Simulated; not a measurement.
# C4O8, r2SCAN: a self-consistent calculation at fixed positions

Program: an electronic-structure code (development build), plane waves with its own PAW datasets. The cell is strained, with displaced atoms. It was generated, and needn't be a real material.

## Input

Lengths are in Å, energies in eV and positions fractional. Keys for the starting density, mixing and convergence are left out.

```yaml
crystal:
  lattice:
    - [5.80785002, 0.05399262, -0.01710244]
    - [0.05399262, 5.76937579, -0.02546788]
    - [-0.01710244, -0.02546788, 5.69854447]
  atoms:
    - { symbol: C, position: [0.98400565, 0.01157769, 0.98258674] }
    - { symbol: C, position: [0.50130854, 0.98260496, 0.48629278] }
    - { symbol: C, position: [0.52208525, 0.51073356, 0.01338831] }
    - { symbol: C, position: [0.01182353, 0.51865312, 0.48541327] }
    - { symbol: O, position: [0.08952669, 0.11174649, 0.12780934] }
    - { symbol: O, position: [0.39690432, 0.90013989, 0.5954871] }
    - { symbol: O, position: [0.62154923, 0.39112172, 0.89913806] }
    - { symbol: O, position: [0.89416504, 0.61028552, 0.3819064] }
    - { symbol: O, position: [0.90459531, 0.90523665, 0.87539764] }
    - { symbol: O, position: [0.62472748, 0.1221331, 0.39824637] }
    - { symbol: O, position: [0.41066967, 0.61128508, 0.11885508] }
    - { symbol: O, position: [0.10732672, 0.38414608, 0.59733427] }
kpoints:
  mp_grid: { grid: [3, 3, 3], shift: [0.0, 0.0, 0.0] }
magnetization:
  spin_polarized: false
scf:
  occupations: { method: fermi_dirac }
  lower_state_search: "off"
hamiltonian:
  pseudopotentials: { kind: paw }
  xc: r2scan
basis:
  ecutwfc: 500
```

## Result

- Free energy: -5543.8524 eV per cell, -461.9877 eV per atom (its zero depends on the PAW datasets)
- Energy extrapolated to zero smearing: -5543.8524 eV per cell
- Valence electrons: 64
- k-points at the start of the run: 14
- Spin: not polarised

Electrons near each atom are the smooth valence density's integral over a sphere (radii in Å: C 1.06, O 0.95). The spheres may overlap, only waves up to 11 Å⁻¹ are summed, and the values aren't ionic charges.

| Atom | Electrons |
|---|---|
| C 1 | 7.00 |
| C 2 | 6.75 |
| C 3 | 7.00 |
| C 4 | 6.83 |
| O 5 | 6.03 |
| O 6 | 6.38 |
| O 7 | 6.17 |
| O 8 | 6.30 |
| O 9 | 6.43 |
| O 10 | 5.97 |
| O 11 | 6.28 |
| O 12 | 6.09 |

Long-wave Fourier components of the smooth valence density, as its integral over the cell times exp(-iG·r), in electrons:

| h k l | d, Å | Re | Im |
|---|---|---|---|
| 1 0 0 | 5.807 | 0.96 | 2.13 |
| 0 1 0 | 5.769 | 0.37 | -0.69 |
| 0 0 1 | 5.698 | -1.36 | -1.87 |
| 1 1 0 | 4.131 | 1.83 | -1.35 |
| 1 0 -1 | 4.079 | 0.00 | 1.16 |
| 0 1 -1 | 4.072 | -0.90 | -1.75 |
| 1 0 1 | 4.055 | -0.20 | 2.18 |
| 1 -1 0 | 4.055 | 0.20 | 1.04 |
| 0 1 1 | 4.036 | -0.54 | 1.19 |
| 1 1 -1 | 3.361 | 27.9 | -1.43 |
| 1 1 1 | 3.328 | 25.7 | -1.43 |
| 1 -1 1 | 3.307 | 26.4 | -0.27 |
| 1 -1 -1 | 3.300 | 25.3 | -0.50 |
| 2 0 0 | 2.904 | 16.5 | -0.88 |

This state isn't known to be the ground state.
